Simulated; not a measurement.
# Eu2In4As4, PBE: a self-consistent calculation at fixed positions

Program: an electronic-structure code (development build), plane waves with its own PAW datasets. The cell is disordered. It was generated, and needn't be a real material.

## Input

Lengths are in Å, energies in eV and positions fractional. Keys for the starting density, mixing and convergence are left out.

```yaml
crystal:
  lattice:
    - [6.253201, -1.138104, 1.479783]
    - [-0.810589, 6.41722, 0.119783]
    - [0.046922, -0.883863, 7.352086]
  atoms:
    - { symbol: Eu, position: [0.609683, 0.813092, 0.4366] }
    - { symbol: Eu, position: [0.203702, 0.904891, 0.176211] }
    - { symbol: In, position: [0.798913, 0.369564, 0.661875] }
    - { symbol: In, position: [0.613958, 0.300285, 0.309652] }
    - { symbol: In, position: [0.976032, 0.219017, 0.986559] }
    - { symbol: In, position: [0.443482, 0.50148, 0.962067] }
    - { symbol: As, position: [0.178172, 0.654149, 0.775437] }
    - { symbol: As, position: [0.127675, 0.420089, 0.315025] }
    - { symbol: As, position: [0.834638, 0.820041, 0.782958] }
    - { symbol: As, position: [0.35402, 0.093395, 0.756896] }
kpoints:
  mp_grid: { grid: [3, 3, 3], shift: [0.5, 0.0, 0.0] }
magnetization:
  spin_polarized: false
scf:
  occupations: { method: fermi_dirac }
  lower_state_search: "off"
hamiltonian:
  pseudopotentials: { kind: paw }
  xc: pbe
basis:
  ecutwfc: 420
```

## Result

- Free energy: -59336.4759 eV per cell, -5933.6476 eV per atom (its zero depends on the PAW datasets)
- Energy extrapolated to zero smearing: -59335.5265 eV per cell
- Valence electrons: 146
- k-points at the start of the run: 14
- Spin: not polarised

Electrons near each atom are the smooth valence density's integral over a sphere (radii in Å: Eu 1.40, In 1.40, As 1.40). The spheres may overlap, only waves up to 11 Å⁻¹ are summed, and the values aren't ionic charges.

| Atom | Electrons |
|---|---|
| Eu 1 | 14.69 |
| Eu 2 | 14.69 |
| In 3 | 11.41 |
| In 4 | 11.41 |
| In 5 | 11.42 |
| In 6 | 11.43 |
| As 7 | 13.90 |
| As 8 | 13.86 |
| As 9 | 13.84 |
| As 10 | 13.89 |

Long-wave Fourier components of the smooth valence density, as the integral over the cell of the density times exp(-iG·r), in electrons:

| h k l | d, Å | Re | Im |
|---|---|---|---|
| 0 0 1 | 7.163 | 5.51 | 11.9 |
| 0 1 0 | 6.191 | -5.20 | 0.97 |
| 1 0 0 | 6.074 | 2.38 | -9.76 |
| 1 0 1 | 5.282 | 4.41 | -14.7 |
| 1 -1 0 | 5.087 | -7.69 | 0.46 |
| 0 1 -1 | 4.755 | 12.6 | -6.16 |
| 1 -1 1 | 4.662 | 22.3 | -0.50 |
| 0 1 1 | 4.615 | -8.71 | -1.76 |
| 1 0 -1 | 4.176 | 17.1 | -22.3 |
| 1 1 0 | 3.842 | -0.29 | -2.13 |
| 1 -1 -1 | 3.773 | 1.68 | -5.02 |
| 1 1 1 | 3.584 | 12.6 | -5.82 |
| 0 0 2 | 3.581 | -32.3 | 19.6 |
| 1 0 2 | 3.460 | -13.9 | 8.08 |

This state isn't known to be the ground state. Spin polarisation was switched off, and a magnetic state may lie much lower.
